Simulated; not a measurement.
# PdLu3O6, revPBE +U: a self-consistent calculation at fixed positions

Program: an electronic-structure code (development build), plane waves with its own PAW datasets. The cell is a known structure type with other elements put in, then strained and with its atoms displaced. It was generated, and needn't be a real material.

## Input

Lengths are in Å, energies in eV and positions fractional. Keys for the starting density, mixing and convergence are left out.

```yaml
crystal:
  lattice:
    - [3.444761, 0.019029, 0.047433]
    - [-0.054023, 5.20952, -0.02997]
    - [-1.386725, -0.162765, 6.431641]
  atoms:
    - { symbol: Pd, position: [0.964124, 0.998576, 0.008424] }
    - { symbol: Lu, position: [0.39199, 0.466356, 0.240051] }
    - { symbol: Lu, position: [0.626681, 0.542059, 0.759079] }
    - { symbol: O, position: [0.157279, 0.324947, 0.890023] }
    - { symbol: O, position: [0.812029, 0.688047, 0.114231] }
    - { symbol: O, position: [0.482116, 0.736384, 0.473649] }
    - { symbol: O, position: [0.525631, 0.253292, 0.517167] }
    - { symbol: O, position: [0.136778, 0.794551, 0.79234] }
    - { symbol: O, position: [0.867328, 0.202928, 0.206666] }
    - { symbol: Lu, position: [0.019563, 0.993931, 0.507907] }
kpoints:
  mp_grid: { grid: [5, 4, 3], shift: [0.0, 0.0, 0.0] }
magnetization:
  spin_polarized: false
scf:
  occupations: { method: fermi_dirac }
  lower_state_search: "off"
hamiltonian:
  pseudopotentials: { kind: paw }
  xc: revpbe
  hubbard:
    projectors: all-electron-ortho-atomic
    sites: [{ species: Pd, l: d, u_eff: 1.08 }]
basis:
  ecutwfc: 420
```

## Result

- Free energy: -54623.2290 eV per cell, -5462.3229 eV per atom (its zero depends on the PAW datasets)
- Energy extrapolated to zero smearing: -54623.1514 eV per cell
- Valence electrons: 129
- k-points at the start of the run: 31
- Spin: not polarised

Electrons near each atom are the smooth valence density's integral over a sphere (radii in Å: Pd 1.40, Lu 1.40, O 0.95). The spheres may overlap, only waves up to 11 Å⁻¹ are summed, and the values aren't ionic charges.

| Atom | Electrons |
|---|---|
| Pd 1 | 18.34 |
| Lu 2 | 23.44 |
| Lu 3 | 23.39 |
| O 4 | 5.71 |
| O 5 | 5.77 |
| O 6 | 5.88 |
| O 7 | 5.84 |
| O 8 | 5.84 |
| O 9 | 5.91 |
| Lu 10 | 23.27 |

Eigenvalues of the Hubbard occupation matrices (for one spin):

- Pd 1 4d: 0.54 0.87 0.93 0.96 0.98

Long-wave Fourier components of the smooth valence density, as its integral over the cell times exp(-iG·r), in electrons:

| h k l | d, Å | Re | Im |
|---|---|---|---|
| 0 0 1 | 6.449 | -3.33 | -0.12 |
| 0 1 0 | 5.207 | -7.12 | 2.25 |
| 0 1 -1 | 4.112 | 1.17 | -0.79 |
| 0 1 1 | 3.994 | -21.6 | -0.23 |
| 1 0 0 | 3.377 | 4.24 | 2.67 |
| 1 0 -1 | 3.269 | 18.8 | 2.58 |
| 0 0 2 | 3.225 | -3.10 | -2.79 |
| 1 -1 0 | 2.847 | 56.4 | -0.41 |
| 1 1 0 | 2.820 | 46.6 | -0.96 |
| 0 1 -2 | 2.779 | 55.5 | 2.50 |
| 1 0 1 | 2.775 | -5.25 | 6.61 |
| 1 1 -1 | 2.775 | -33.9 | 5.42 |
| 1 -1 -1 | 2.763 | -20.4 | 6.67 |
| 0 1 2 | 2.706 | 55.2 | -3.45 |

This state isn't known to be the ground state.
